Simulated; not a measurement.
# Lu2NiO4, PBE: a self-consistent calculation at fixed positions

Program: an electronic-structure code (development build), plane waves with its own PAW datasets. The cell is a known structure type with other elements put in, at an estimated volume. It was generated, and needn't be a real material.

## Input

Lengths are in Å, energies in eV and positions fractional. Keys for the starting density, mixing and convergence are left out.

```yaml
crystal:
  lattice:
    - [0.0, 3.66391042, 0.0]
    - [3.66391042, 0.0, 0.0]
    - [1.83195521, 1.83195521, -5.99450211]
  atoms:
    - { symbol: Lu, position: [0.3625, 0.3625, 0.275] }
    - { symbol: Lu, position: [0.6375, 0.6375, 0.725] }
    - { symbol: Ni, position: [0.0, 0.0, 0.0] }
    - { symbol: O, position: [0.5, 0.0, 0.0] }
    - { symbol: O, position: [0.0, 0.5, 0.0] }
    - { symbol: O, position: [0.1797, 0.1797, 0.6406] }
    - { symbol: O, position: [0.8203, 0.8203, 0.3594] }
kpoints:
  mp_grid: { grid: [5, 5, 3], shift: [0.0, 0.0, 0.0] }
magnetization:
  spin_polarized: false
scf:
  occupations: { method: fermi_dirac }
  lower_state_search: "off"
hamiltonian:
  pseudopotentials: { kind: paw }
  xc: pbe
basis:
  ecutwfc: 420
```

## Result

- Free energy: -37581.0044 eV per cell, -5368.7149 eV per atom (its zero depends on the PAW datasets)
- Energy extrapolated to zero smearing: -37580.9622 eV per cell
- Valence electrons: 92
- k-points at the start of the run: 24
- Spin: not polarised

Electrons near each atom are the smooth valence density's integral over a sphere (radii in Å: Lu 1.40, Ni 1.38, O 0.95). The spheres may overlap, only waves up to 11 Å⁻¹ are summed, and the values aren't ionic charges.

| Atom | Electrons |
|---|---|
| Lu 1 | 22.86 |
| Lu 2 | 22.86 |
| Ni 3 | 19.19 |
| O 4 | 5.81 |
| O 5 | 5.81 |
| O 6 | 5.65 |
| O 7 | 5.65 |

Long-wave Fourier components of the smooth valence density, as its integral over the cell times exp(-iG·r), in electrons:

| h k l | d, Å | Re | Im |
|---|---|---|---|
| 0 0 1 | 5.995 | 13.7 | 0.00 |
| 0 1 0 | 3.504 | -5.50 | 0.00 |
| 0 1 1 | 3.504 | -5.50 | 0.00 |
| 1 0 0 | 3.504 | -5.50 | 0.00 |
| 1 0 1 | 3.504 | -5.50 | 0.00 |
| 0 0 2 | 2.997 | -11.8 | 0.00 |
| 0 1 2 | 2.701 | 32.2 | 0.00 |
| 0 1 -1 | 2.701 | 32.2 | 0.00 |
| 1 0 2 | 2.701 | 32.2 | 0.00 |
| 1 0 -1 | 2.701 | 32.2 | 0.00 |
| 1 1 1 | 2.591 | 44.0 | 0.00 |
| 1 -1 0 | 2.591 | 44.0 | 0.00 |
| 1 1 0 | 2.378 | -4.91 | 0.00 |
| 1 1 2 | 2.378 | -4.91 | 0.00 |

This state isn't known to be the ground state.
